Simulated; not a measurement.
# SiP, r2SCAN0: a self-consistent calculation at fixed positions

Program: an electronic-structure code (development build), plane waves with its own PAW datasets. The cell is a crystal's, with a point defect. It was generated, and needn't be a real material.

## Input

Lengths are in Å, energies in eV and positions fractional. Keys for the starting density, mixing and convergence are left out.

```yaml
crystal:
  lattice:
    - [0.0834, 2.691926, 2.712056]
    - [2.574518, 0.070026, 2.725431]
    - [2.473266, 2.604049, 0.171277]
  atoms:
    - { symbol: Si, position: [0.213, 0.255628, 0.29586] }
    - { symbol: P, position: [0.006218, 0.070716, 0.938497] }
kpoints:
  mp_grid: { grid: [4, 4, 4], shift: [0, 0, 0] }
magnetization:
  spin_polarized: false
scf:
  occupations: { method: fermi_dirac, width: 0.059 }
hamiltonian:
  pseudopotentials: { kind: paw }
  xc: r2scan0
basis:
  ecutwfc: 500
```

## Result

The hybrid ran on the mesh above. Its free energy and density were then corrected to a 6×6×6 mesh, by adding the change that an r2SCAN run showed between the two meshes.

- Free energy: -1395.5350 eV per cell, -697.7675 eV per atom (its zero depends on the PAW datasets)
- Valence electrons: 9
- k-points at the start of the run: 36
- Spin: not polarised

Electrons near each atom are the smooth valence density's integral over a sphere (radii in Å: Si 1.40, P 1.39). The spheres may overlap, only waves up to 11 Å⁻¹ are summed, and the values aren't ionic charges.

| Atom | Electrons |
|---|---|
| Si 1 | 4.07 |
| P 2 | 5.19 |

Long-wave Fourier components of the smooth valence density, as its integral over the cell times exp(-iG·r), in electrons:

| h k l | d, Å | Re | Im |
|---|---|---|---|
| 1 1 1 | 3.093 | 2.07 | 0.99 |
| 0 1 0 | 2.991 | 1.59 | -1.84 |
| 1 0 0 | 2.960 | 2.02 | -1.08 |
| 0 0 1 | 2.834 | 1.10 | -0.13 |
| 1 1 0 | 2.624 | 0.47 | -0.80 |
| 1 0 1 | 2.609 | 0.52 | 0.58 |
| 0 1 1 | 2.477 | 0.59 | 0.18 |
| 2 1 1 | 1.909 | 0.22 | -0.02 |
| 1 2 1 | 1.870 | 0.10 | -0.07 |
| 0 1 -1 | 1.797 | -0.15 | -0.05 |
| 1 1 2 | 1.788 | -0.20 | 0.08 |
| 1 0 -1 | 1.740 | -0.23 | -0.07 |
| 2 2 1 | 1.633 | -0.10 | 0.23 |
| 2 1 2 | 1.599 | -0.22 | 0.27 |

This state isn't known to be the ground state.
